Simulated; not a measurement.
# PTm2, a composed functional: a self-consistent calculation at fixed positions

Program: an electronic-structure code (development build), plane waves with its own PAW datasets. The cell is a known structure type with other elements put in, at an estimated volume. It was generated, and needn't be a real material.

## Input

Lengths are in Å, energies in eV and positions fractional. Keys for the starting density, mixing and convergence are left out.

```yaml
crystal:
  lattice:
    - [0.0, 2.99236512, 2.99236512]
    - [2.99236512, 0.0, 2.99236512]
    - [2.99236512, 2.99236512, 0.0]
  atoms:
    - { symbol: P, position: [0.0, 0.0, 0.0] }
    - { symbol: Tm, position: [0.25, 0.25, 0.25], spin: 2.0 }
    - { symbol: Tm, position: [0.75, 0.75, 0.75], spin: 2.0 }
kpoints:
  mp_grid: { grid: [5, 5, 5], shift: [0, 0, 0] }
magnetization:
  spin_polarized: true
scf:
  occupations: { method: fermi_dirac, width: 0.0119 }
hamiltonian:
  pseudopotentials: { kind: paw }
  xc: { exchange: pbe, correlation: pbe, exx: { coeff: 0.102 } }
basis:
  ecutwfc: 420
```

## Result

- Free energy: -26576.8518 eV per cell, -8858.9506 eV per atom (its zero depends on the PAW datasets)
- Energy extrapolated to zero smearing: -26576.8518 eV per cell
- Valence electrons: 51
- k-points at the start of the run: 10
- Spin: collinear
- Total spin moment of the cell: about 3.1 μB

Electrons near each atom are the smooth valence density's integral over a sphere (radii in Å: P 1.39, Tm 1.40). The spheres may overlap, only waves up to 11 Å⁻¹ are summed, and the values aren't ionic charges. The spin moments are the program's own, from other spheres that don't overlap.

| Atom | Electrons | Spin moment, μB |
|---|---|---|
| P 1 | 5.37 | 0.00 |
| Tm 2 | 21.36 | 1.56 |
| Tm 3 | 21.36 | 1.56 |

Long-wave Fourier components of the smooth valence density, as its integral over the cell times exp(-iG·r), in electrons:

| h k l | d, Å | Re | Im |
|---|---|---|---|
| 1 1 1 | 3.455 | 2.38 | 0.00 |
| 0 0 1 | 3.455 | 2.38 | 0.00 |
| 0 1 0 | 3.455 | 2.38 | 0.00 |
| 1 0 0 | 3.455 | 2.38 | 0.00 |
| 0 1 1 | 2.992 | -29.5 | 0.00 |
| 1 0 1 | 2.992 | -29.5 | 0.00 |
| 1 1 0 | 2.992 | -29.5 | 0.00 |
| 1 2 1 | 2.116 | 24.9 | 0.00 |
| 2 1 1 | 2.116 | 24.9 | 0.00 |
| 1 1 2 | 2.116 | 24.9 | 0.00 |
| 1 -1 0 | 2.116 | 24.8 | 0.00 |
| 0 1 -1 | 2.116 | 24.9 | 0.00 |
| 1 0 -1 | 2.116 | 24.9 | 0.00 |
| 2 2 2 | 1.728 | -19.8 | 0.00 |

This state isn't known to be the ground state. An open f shell has many self-consistent states, and a run often ends in a higher one.
